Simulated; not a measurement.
# P4Ni4Y2, r2SCAN: a self-consistent calculation at fixed positions

Program: an electronic-structure code (development build), plane waves with its own PAW datasets. The cell is strained, with displaced atoms. It was generated, and needn't be a real material.

## Input

Lengths are in Å, energies in eV and positions fractional. Keys for the starting density, mixing and convergence are left out.

```yaml
crystal:
  lattice:
    - [-1.927901, 1.933711, 4.671358]
    - [3.860276, 0.001267, 0.001326]
    - [1.930435, 5.793489, -4.667149]
  atoms:
    - { symbol: P, position: [0.092408, 0.387467, 0.327869] }
    - { symbol: P, position: [0.573016, 0.356936, 0.788224] }
    - { symbol: P, position: [0.4751, 0.586679, 0.211442] }
    - { symbol: P, position: [0.944247, 0.638053, 0.703793] }
    - { symbol: Ni, position: [0.130047, 0.239452, 0.618829] }
    - { symbol: Ni, position: [0.620968, 0.234161, 0.12375] }
    - { symbol: Ni, position: [0.391966, 0.732761, 0.89069] }
    - { symbol: Ni, position: [0.892812, 0.821151, 0.358687] }
    - { symbol: "Y", position: [0.005511, 0.967428, 0.0168] }
    - { symbol: "Y", position: [0.484697, 0.981316, 0.501474] }
kpoints:
  mp_grid: { grid: [4, 5, 3], shift: [0.5, 0.5, 0.0] }
magnetization:
  spin_polarized: false
scf:
  occupations: { method: fermi_dirac }
  lower_state_search: "off"
hamiltonian:
  pseudopotentials: { kind: paw }
  xc: r2scan
basis:
  ecutwfc: 500
```

## Result

- Free energy: -34147.0157 eV per cell, -3414.7016 eV per atom (its zero depends on the PAW datasets)
- Energy extrapolated to zero smearing: -34146.9612 eV per cell
- Valence electrons: 114
- k-points at the start of the run: 30
- Spin: not polarised

Electrons near each atom are the smooth valence density's integral over a sphere (radii in Å: P 1.39, Ni 1.38, Y 1.40). The spheres may overlap, only waves up to 11 Å⁻¹ are summed, and the values aren't ionic charges.

| Atom | Electrons |
|---|---|
| P 1 | 5.38 |
| P 2 | 5.12 |
| P 3 | 5.32 |
| P 4 | 5.08 |
| Ni 5 | 18.36 |
| Ni 6 | 18.20 |
| Ni 7 | 18.07 |
| Ni 8 | 18.44 |
| Y 9 | 8.96 |
| Y 10 | 9.06 |

Long-wave Fourier components of the smooth valence density, as the integral over the cell of the density times exp(-iG·r), in electrons:

| h k l | d, Å | Re | Im |
|---|---|---|---|
| 0 0 1 | 7.138 | 0.84 | -3.41 |
| 1 0 0 | 4.852 | -0.97 | -1.49 |
| 1 0 -1 | 4.671 | -46.9 | 5.68 |
| 1 0 1 | 3.572 | 2.68 | 1.15 |
| 0 0 2 | 3.569 | 5.99 | -1.30 |
| 0 1 0 | 3.568 | 12.6 | 0.22 |
| 1 -1 -1 | 3.567 | 0.67 | -0.35 |
| 0 1 1 | 3.397 | -3.83 | -2.33 |
| 1 -1 0 | 3.395 | 6.06 | 3.60 |
| 1 0 -2 | 3.363 | -3.39 | -5.62 |
| 0 1 -1 | 3.020 | -5.08 | 9.50 |
| 1 -1 -2 | 3.019 | 2.72 | 0.81 |
| 0 1 2 | 2.732 | -36.9 | 1.06 |
| 1 -1 1 | 2.730 | -35.9 | -2.92 |

This state isn't known to be the ground state. Spin polarisation was switched off, and a magnetic state may lie much lower.
